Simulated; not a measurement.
# Sn2Cd2S8Li4, a composed functional: a self-consistent calculation at fixed positions

Program: an electronic-structure code (development build), plane waves with its own PAW datasets. The cell is a crystal's, with a point defect. It was generated, and needn't be a real material.

## Input

Lengths are in Å, energies in eV and positions fractional. Keys for the starting density, mixing and convergence are left out.

```yaml
crystal:
  lattice:
    - [7.765032, -0.028818, -0.00663]
    - [-0.025242, 6.778565, -0.010228]
    - [-0.005407, -0.009524, 6.310383]
  atoms:
    - { symbol: Sn, position: [0.501291, 0.162263, 0.791972] }
    - { symbol: Sn, position: [0.008496, 0.824998, 0.287806] }
    - { symbol: Cd, position: [0.49353, 0.836552, 0.328581] }
    - { symbol: Cd, position: [0.00092, 0.151765, 0.831163] }
    - { symbol: S, position: [0.495944, 0.180468, 0.180291] }
    - { symbol: S, position: [0.995891, 0.816178, 0.687092] }
    - { symbol: S, position: [0.487296, 0.845913, 0.72366] }
    - { symbol: S, position: [0.99779, 0.144579, 0.197608] }
    - { symbol: S, position: [0.256166, 0.337287, 0.664152] }
    - { symbol: Li, position: [0.249697, 0.649869, 0.208123] }
    - { symbol: S, position: [0.7314, 0.317431, 0.684227] }
    - { symbol: S, position: [0.770292, 0.662315, 0.153436] }
    - { symbol: S, position: [0.241131, 0.339182, 0.312642] }
    - { symbol: Li, position: [0.26844, 0.657473, 0.812783] }
    - { symbol: Li, position: [0.768682, 0.321722, 0.300722] }
    - { symbol: Li, position: [0.732625, 0.672553, 0.814464] }
kpoints:
  mp_grid: { grid: [3, 3, 3], shift: [0.5, 0.5, 0.5] }
magnetization:
  spin_polarized: false
scf:
  occupations: { method: fermi_dirac }
  lower_state_search: "off"
hamiltonian:
  pseudopotentials: { kind: paw }
  xc: { exchange: r2scan, correlation: pbe }
basis:
  ecutwfc: 500
```

## Result

- Free energy: -36686.1464 eV per cell, -2292.8841 eV per atom (its zero depends on the PAW datasets)
- Energy extrapolated to zero smearing: -36686.0826 eV per cell
- Valence electrons: 128
- k-points at the start of the run: 14
- Spin: not polarised

Electrons near each atom are the smooth valence density's integral over a sphere (radii in Å: Sn 1.40, Cd 1.40, S 1.32, Li 1.40). The spheres may overlap, only waves up to 11 Å⁻¹ are summed, and the values aren't ionic charges.

| Atom | Electrons |
|---|---|
| Sn 1 | 12.68 |
| Sn 2 | 12.54 |
| Cd 3 | 18.72 |
| Cd 4 | 18.87 |
| S 5 | 5.41 |
| S 6 | 5.42 |
| S 7 | 5.64 |
| S 8 | 5.67 |
| S 9 | 5.48 |
| Li 10 | 3.30 |
| S 11 | 5.58 |
| S 12 | 5.48 |
| S 13 | 5.34 |
| Li 14 | 2.93 |
| Li 15 | 2.96 |
| Li 16 | 3.14 |

Long-wave Fourier components of the smooth valence density, as the integral over the cell of the density times exp(-iG·r), in electrons:

| h k l | d, Å | Re | Im |
|---|---|---|---|
| 1 0 0 | 7.765 | 0.03 | -1.67 |
| 0 1 0 | 6.778 | 26.8 | -3.10 |
| 0 0 1 | 6.310 | -0.24 | -0.12 |
| 1 -1 0 | 5.125 | 2.59 | 7.97 |
| 1 1 0 | 5.088 | -1.57 | -7.68 |
| 1 0 -1 | 4.901 | 11.4 | -1.91 |
| 1 0 1 | 4.893 | 7.79 | 9.87 |
| 0 1 -1 | 4.626 | -29.0 | -15.2 |
| 0 1 1 | 4.612 | 33.1 | -11.3 |
| 1 -1 1 | 3.981 | 6.57 | 2.28 |
| 1 -1 -1 | 3.976 | 6.78 | -4.88 |
| 1 1 -1 | 3.967 | 4.85 | -8.16 |
| 1 1 1 | 3.954 | 3.88 | 5.09 |
| 2 0 0 | 3.882 | 42.1 | 1.30 |

This state isn't known to be the ground state.
